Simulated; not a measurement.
# K2Sr2, PBE: a self-consistent calculation at fixed positions

Program: an electronic-structure code (development build), plane waves with its own PAW datasets. The cell is disordered. It was generated, and needn't be a real material.

## Input

Lengths are in Å, energies in eV and positions fractional. Keys for the starting density, mixing and convergence are left out.

```yaml
crystal:
  lattice:
    - [5.452205, -0.118973, 0.827895]
    - [1.585105, 4.59289, 0.398407]
    - [-1.086965, -1.677944, 6.007058]
  atoms:
    - { symbol: K, position: [0.442331, 0.955626, 0.820006] }
    - { symbol: K, position: [0.020529, 0.659748, 0.002265] }
    - { symbol: Sr, position: [0.564799, 0.51019, 0.265814] }
    - { symbol: Sr, position: [0.147704, 0.201052, 0.398444] }
kpoints:
  mp_grid: { grid: [4, 4, 3], shift: [0.0, 0.0, 0.5] }
magnetization:
  spin_polarized: false
scf:
  occupations: { method: fermi_dirac }
  lower_state_search: "off"
hamiltonian:
  pseudopotentials: { kind: paw }
  xc: pbe
basis:
  ecutwfc: 420
```

## Result

- Free energy: -10160.2452 eV per cell, -2540.0613 eV per atom (its zero depends on the PAW datasets)
- Energy extrapolated to zero smearing: -10160.1577 eV per cell
- Valence electrons: 38
- k-points at the start of the run: 26
- Spin: not polarised

Electrons near each atom are the smooth valence density's integral over a sphere (radii in Å: K 1.40, Sr 1.40). The spheres may overlap, only waves up to 11 Å⁻¹ are summed, and the values aren't ionic charges.

| Atom | Electrons |
|---|---|
| K 1 | 7.90 |
| K 2 | 7.93 |
| Sr 3 | 8.13 |
| Sr 4 | 8.12 |

Long-wave Fourier components of the smooth valence density, as its integral over the cell times exp(-iG·r), in electrons:

| h k l | d, Å | Re | Im |
|---|---|---|---|
| 0 0 1 | 6.155 | 3.51 | -5.97 |
| 1 0 0 | 5.231 | -1.92 | -6.31 |
| 0 1 0 | 4.502 | -1.71 | 1.49 |
| 0 1 -1 | 4.120 | 2.89 | 0.15 |
| 1 1 0 | 4.118 | -5.72 | -5.80 |
| 1 0 1 | 4.096 | 2.71 | 0.01 |
| 1 0 -1 | 3.884 | -0.13 | 3.77 |
| 1 1 -1 | 3.729 | -0.34 | 14.8 |
| 0 1 1 | 3.287 | -5.22 | 17.7 |
| 1 1 1 | 3.181 | -3.91 | 0.37 |
| 0 0 2 | 3.078 | -1.47 | 9.25 |
| 1 -1 0 | 2.978 | 0.24 | -4.23 |
| 1 -1 1 | 2.899 | -9.14 | -15.7 |
| 0 1 -2 | 2.872 | -3.78 | -2.26 |

This state isn't known to be the ground state.
